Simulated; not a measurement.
# Mn2P4, PBE: a self-consistent calculation at fixed positions

Program: an electronic-structure code (development build), plane waves with its own PAW datasets. The cell is disordered. It was generated, and needn't be a real material.

## Input

Lengths are in Å, energies in eV and positions fractional. Keys for the starting density, mixing and convergence are left out.

```yaml
crystal:
  lattice:
    - [4.394499, 0.372405, -0.037086]
    - [-0.233997, 4.774286, 0.490035]
    - [0.611346, -0.35817, 4.63501]
  atoms:
    - { symbol: Mn, position: [0.49947, 0.113646, 0.393173] }
    - { symbol: Mn, position: [0.307467, 0.604523, 0.698799] }
    - { symbol: P, position: [0.014318, 0.855708, 0.308677] }
    - { symbol: P, position: [0.272611, 0.100211, 0.914096] }
    - { symbol: P, position: [0.802768, 0.313402, 0.791661] }
    - { symbol: P, position: [0.998437, 0.371334, 0.283467] }
kpoints:
  mp_grid: { grid: [4, 4, 4], shift: [0.5, 0.5, 0.5] }
magnetization:
  spin_polarized: false
scf:
  occupations: { method: fermi_dirac }
  lower_state_search: "off"
hamiltonian:
  pseudopotentials: { kind: paw }
  xc: pbe
basis:
  ecutwfc: 420
```

## Result

- Free energy: -10817.1677 eV per cell, -1802.8613 eV per atom (its zero depends on the PAW datasets)
- Energy extrapolated to zero smearing: -10817.0093 eV per cell
- Valence electrons: 50
- k-points at the start of the run: 32
- Spin: not polarised

Electrons near each atom are the smooth valence density's integral over a sphere (radii in Å: Mn 1.40, P 1.39). The spheres may overlap, only waves up to 11 Å⁻¹ are summed, and the values aren't ionic charges.

| Atom | Electrons |
|---|---|
| Mn 1 | 14.48 |
| Mn 2 | 14.24 |
| P 3 | 4.60 |
| P 4 | 4.77 |
| P 5 | 4.53 |
| P 6 | 4.75 |

Long-wave Fourier components of the smooth valence density, as its integral over the cell times exp(-iG·r), in electrons:

| h k l | d, Å | Re | Im |
|---|---|---|---|
| 0 1 0 | 4.802 | 0.70 | -5.31 |
| 0 0 1 | 4.657 | -12.2 | 2.77 |
| 1 0 0 | 4.379 | -10.2 | -12.0 |
| 1 0 1 | 3.390 | 17.4 | 1.77 |
| 0 1 1 | 3.368 | -11.0 | -11.6 |
| 0 1 -1 | 3.319 | 5.60 | 14.8 |
| 1 1 0 | 3.289 | 1.08 | 10.1 |
| 1 -1 0 | 3.184 | -12.5 | 1.10 |
| 1 0 -1 | 3.022 | -0.06 | 2.06 |
| 1 1 1 | 2.817 | 2.95 | 5.18 |
| 1 -1 1 | 2.724 | -5.40 | 2.34 |
| 1 1 -1 | 2.573 | 2.21 | -19.7 |
| 1 -1 -1 | 2.543 | 18.2 | 0.08 |
| 0 2 0 | 2.401 | 2.97 | -15.7 |

This state isn't known to be the ground state.
